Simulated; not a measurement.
# DyBr6LiRb2, PBE: a self-consistent calculation at fixed positions

Program: an electronic-structure code (development build), plane waves with its own PAW datasets. The cell is strained, with displaced atoms. It was generated, and needn't be a real material.

## Input

Lengths are in Å, energies in eV and positions fractional. Keys for the starting density, mixing and convergence are left out.

```yaml
crystal:
  lattice:
    - [-0.082447, 7.664423, 0.065487]
    - [7.952832, -0.082447, 0.079608]
    - [3.878157, 3.744069, -5.689714]
  atoms:
    - { symbol: Dy, position: [0.985879, 0.97709, 0.031954] }
    - { symbol: Br, position: [0.259784, 0.250137, 0.479675] }
    - { symbol: Br, position: [0.737397, 0.760975, 0.494243] }
    - { symbol: Li, position: [0.474117, 0.471748, 0.034147] }
    - { symbol: Br, position: [0.260568, 0.261985, 0.961998] }
    - { symbol: Br, position: [0.220606, 0.72089, 0.028913] }
    - { symbol: Br, position: [0.737041, 0.748137, 0.993412] }
    - { symbol: Br, position: [0.718624, 0.224598, 0.027919] }
    - { symbol: Rb, position: [0.73659, 0.289255, 0.489994] }
    - { symbol: Rb, position: [0.250777, 0.716697, 0.496758] }
kpoints:
  mp_grid: { grid: [3, 3, 3], shift: [0.5, 0.0, 0.0] }
magnetization:
  spin_polarized: false
scf:
  occupations: { method: fermi_dirac }
  lower_state_search: "off"
hamiltonian:
  pseudopotentials: { kind: paw }
  xc: pbe
basis:
  ecutwfc: 420
```

## Result

- Free energy: -34057.1945 eV per cell, -3405.7195 eV per atom (its zero depends on the PAW datasets)
- Energy extrapolated to zero smearing: -34056.7529 eV per cell
- Valence electrons: 83
- k-points at the start of the run: 14
- Spin: not polarised

Electrons near each atom are the smooth valence density's integral over a sphere (radii in Å: Dy 1.40, Br 1.40, Li 1.40, Rb 1.40). The spheres may overlap, only waves up to 11 Å⁻¹ are summed, and the values aren't ionic charges.

| Atom | Electrons |
|---|---|
| Dy 1 | 17.81 |
| Br 2 | 6.08 |
| Br 3 | 6.12 |
| Li 4 | 2.50 |
| Br 5 | 6.12 |
| Br 6 | 6.11 |
| Br 7 | 6.09 |
| Br 8 | 6.08 |
| Rb 9 | 7.42 |
| Rb 10 | 7.42 |

Long-wave Fourier components of the smooth valence density, as its integral over the cell times exp(-iG·r), in electrons:

| h k l | d, Å | Re | Im |
|---|---|---|---|
| 0 1 0 | 6.606 | 11.4 | 2.06 |
| 0 1 1 | 6.483 | 17.6 | -0.74 |
| 1 0 0 | 6.431 | 12.6 | 1.09 |
| 1 0 1 | 6.331 | 16.3 | -1.58 |
| 0 0 1 | 5.761 | 16.1 | -5.89 |
| 1 -1 0 | 5.577 | 17.0 | -1.05 |
| 1 1 1 | 5.459 | 16.6 | 1.34 |
| 1 1 0 | 4.015 | 18.1 | 7.91 |
| 1 -1 1 | 4.011 | 18.2 | -1.41 |
| 1 -1 -1 | 4.003 | 18.9 | 0.55 |
| 0 2 1 | 3.975 | 18.2 | -0.34 |
| 1 1 2 | 3.912 | 19.1 | -4.87 |
| 2 0 1 | 3.831 | 19.0 | -0.99 |
| 0 1 -1 | 3.486 | 12.6 | 3.94 |

This state isn't known to be the ground state.
